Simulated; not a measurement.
# Na4O8S2, PBE: a self-consistent calculation at fixed positions

Program: an electronic-structure code (development build), plane waves with its own PAW datasets. The cell is strained, with displaced atoms. It was generated, and needn't be a real material.

## Input

Lengths are in Å, energies in eV and positions fractional. Keys for the starting density, mixing and convergence are left out.

```yaml
crystal:
  lattice:
    - [2.81747, 4.50427, -0.015154]
    - [2.822068, -4.507155, 0.003905]
    - [0.01394, 0.014824, -7.105753]
  atoms:
    - { symbol: Na, position: [0.988143, 0.984064, 0.002388] }
    - { symbol: Na, position: [0.993231, 0.016278, 0.492721] }
    - { symbol: O, position: [0.264277, 0.747129, 0.926947] }
    - { symbol: O, position: [0.743627, 0.255791, 0.422941] }
    - { symbol: O, position: [0.743731, 0.253446, 0.07889] }
    - { symbol: O, position: [0.252701, 0.726607, 0.575882] }
    - { symbol: O, position: [0.659981, 0.776675, 0.757601] }
    - { symbol: O, position: [0.33963, 0.245987, 0.238077] }
    - { symbol: O, position: [0.761137, 0.657039, 0.257613] }
    - { symbol: O, position: [0.229135, 0.34164, 0.747283] }
    - { symbol: Na, position: [0.677856, 0.309983, 0.742056] }
    - { symbol: Na, position: [0.303815, 0.674615, 0.257402] }
    - { symbol: S, position: [0.325795, 0.653177, 0.76137] }
    - { symbol: S, position: [0.648206, 0.358089, 0.25856] }
kpoints:
  mp_grid: { grid: [4, 4, 3], shift: [0.0, 0.0, 0.0] }
magnetization:
  spin_polarized: false
scf:
  occupations: { method: fermi_dirac }
  lower_state_search: "off"
hamiltonian:
  pseudopotentials: { kind: paw }
  xc: pbe
basis:
  ecutwfc: 420
```

## Result

- Free energy: -12293.3365 eV per cell, -878.0955 eV per atom (its zero depends on the PAW datasets)
- Energy extrapolated to zero smearing: -12293.3365 eV per cell
- Valence electrons: 96
- k-points at the start of the run: 26
- Spin: not polarised

Electrons near each atom are the smooth valence density's integral over a sphere (radii in Å: Na 1.40, O 0.95, S 1.32). The spheres may overlap, only waves up to 11 Å⁻¹ are summed, and the values aren't ionic charges.

| Atom | Electrons |
|---|---|
| Na 1 | 8.33 |
| Na 2 | 8.32 |
| O 3 | 6.10 |
| O 4 | 5.96 |
| O 5 | 5.84 |
| O 6 | 5.94 |
| O 7 | 5.82 |
| O 8 | 5.95 |
| O 9 | 6.02 |
| O 10 | 5.92 |
| Na 11 | 8.27 |
| Na 12 | 8.29 |
| S 13 | 10.15 |
| S 14 | 10.07 |

Long-wave Fourier components of the smooth valence density, as its integral over the cell times exp(-iG·r), in electrons:

| h k l | d, Å | Re | Im |
|---|---|---|---|
| 0 0 1 | 7.106 | -0.34 | -0.65 |
| 0 1 0 | 4.783 | -1.81 | -0.39 |
| 1 0 0 | 4.778 | -0.42 | 0.40 |
| 1 -1 0 | 4.506 | -2.35 | 2.12 |
| 1 0 1 | 3.975 | 2.67 | -0.94 |
| 0 1 1 | 3.970 | -1.93 | 2.51 |
| 0 1 -1 | 3.966 | 4.27 | 0.70 |
| 1 0 -1 | 3.955 | -3.51 | 0.17 |
| 1 -1 1 | 3.812 | -8.08 | -2.31 |
| 1 -1 -1 | 3.798 | 9.43 | 0.33 |
| 0 0 2 | 3.553 | -13.8 | 0.92 |
| 1 0 2 | 2.859 | 23.2 | 0.97 |
| 0 1 2 | 2.854 | 21.5 | 0.90 |
| 0 1 -2 | 2.850 | 26.8 | 0.15 |

This state isn't known to be the ground state.
